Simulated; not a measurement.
# SnTl2As2S6, PBE: a self-consistent calculation at fixed positions

Program: an electronic-structure code (development build), plane waves with its own PAW datasets. The cell is strained, with displaced atoms. It was generated, and needn't be a real material.

## Input

Lengths are in Å, energies in eV and positions fractional. Keys for the starting density, mixing and convergence are left out.

```yaml
crystal:
  lattice:
    - [6.611387, 0.001071, 4.7e-05]
    - [-3.304766, 5.730119, 0.001707]
    - [5.0e-05, 0.002143, 7.094387]
  atoms:
    - { symbol: Sn, position: [0.950166, 0.976794, 0.969707] }
    - { symbol: Tl, position: [0.334436, 0.615063, 0.424249] }
    - { symbol: Tl, position: [0.654245, 0.313595, 0.606287] }
    - { symbol: As, position: [0.306018, 0.637982, 0.909278] }
    - { symbol: As, position: [0.702476, 0.352606, 0.097142] }
    - { symbol: S, position: [0.197461, 0.340858, 0.744713] }
    - { symbol: S, position: [0.652165, 0.859667, 0.782898] }
    - { symbol: S, position: [0.170623, 0.808041, 0.744179] }
    - { symbol: S, position: [0.766549, 0.638311, 0.192549] }
    - { symbol: S, position: [0.311833, 0.083097, 0.235325] }
    - { symbol: S, position: [0.87139, 0.214643, 0.257948] }
kpoints:
  mp_grid: { grid: [3, 3, 3], shift: [0.0, 0.5, 0.5] }
magnetization:
  spin_polarized: false
scf:
  occupations: { method: fermi_dirac }
  lower_state_search: "off"
hamiltonian:
  pseudopotentials: { kind: paw }
  xc: pbe
basis:
  ecutwfc: 420
```

## Result

- Free energy: -44036.3910 eV per cell, -4003.3083 eV per atom (its zero depends on the PAW datasets)
- Energy extrapolated to zero smearing: -44036.3860 eV per cell
- Valence electrons: 106
- k-points at the start of the run: 14
- Spin: not polarised

Electrons near each atom are the smooth valence density's integral over a sphere (radii in Å: Sn 1.40, Tl 1.40, As 1.40, S 1.32). The spheres may overlap, only waves up to 11 Å⁻¹ are summed, and the values aren't ionic charges.

| Atom | Electrons |
|---|---|
| Sn 1 | 12.37 |
| Tl 2 | 11.19 |
| Tl 3 | 11.14 |
| As 4 | 14.60 |
| As 5 | 14.88 |
| S 6 | 5.51 |
| S 7 | 5.63 |
| S 8 | 5.44 |
| S 9 | 5.93 |
| S 10 | 5.14 |
| S 11 | 5.42 |

Long-wave Fourier components of the smooth valence density, as the integral over the cell of the density times exp(-iG·r), in electrons:

| h k l | d, Å | Re | Im |
|---|---|---|---|
| 0 0 1 | 7.094 | 18.6 | 3.85 |
| 0 1 0 | 5.731 | -12.6 | -0.87 |
| 1 0 0 | 5.728 | -5.66 | 2.27 |
| 1 -1 0 | 5.726 | -8.08 | 4.61 |
| 0 1 1 | 4.459 | -2.56 | 6.96 |
| 1 0 1 | 4.457 | 21.7 | 6.00 |
| 0 1 -1 | 4.457 | 15.8 | 1.64 |
| 1 -1 -1 | 4.456 | 16.1 | -0.73 |
| 1 0 -1 | 4.456 | 0.21 | 6.24 |
| 1 -1 1 | 4.455 | -3.62 | 0.18 |
| 0 0 2 | 3.547 | 4.58 | 0.19 |
| 1 1 0 | 3.308 | 36.9 | 4.02 |
| 1 -2 0 | 3.307 | 35.9 | -8.66 |
| 2 -1 0 | 3.306 | 36.3 | 1.80 |

This state isn't known to be the ground state.
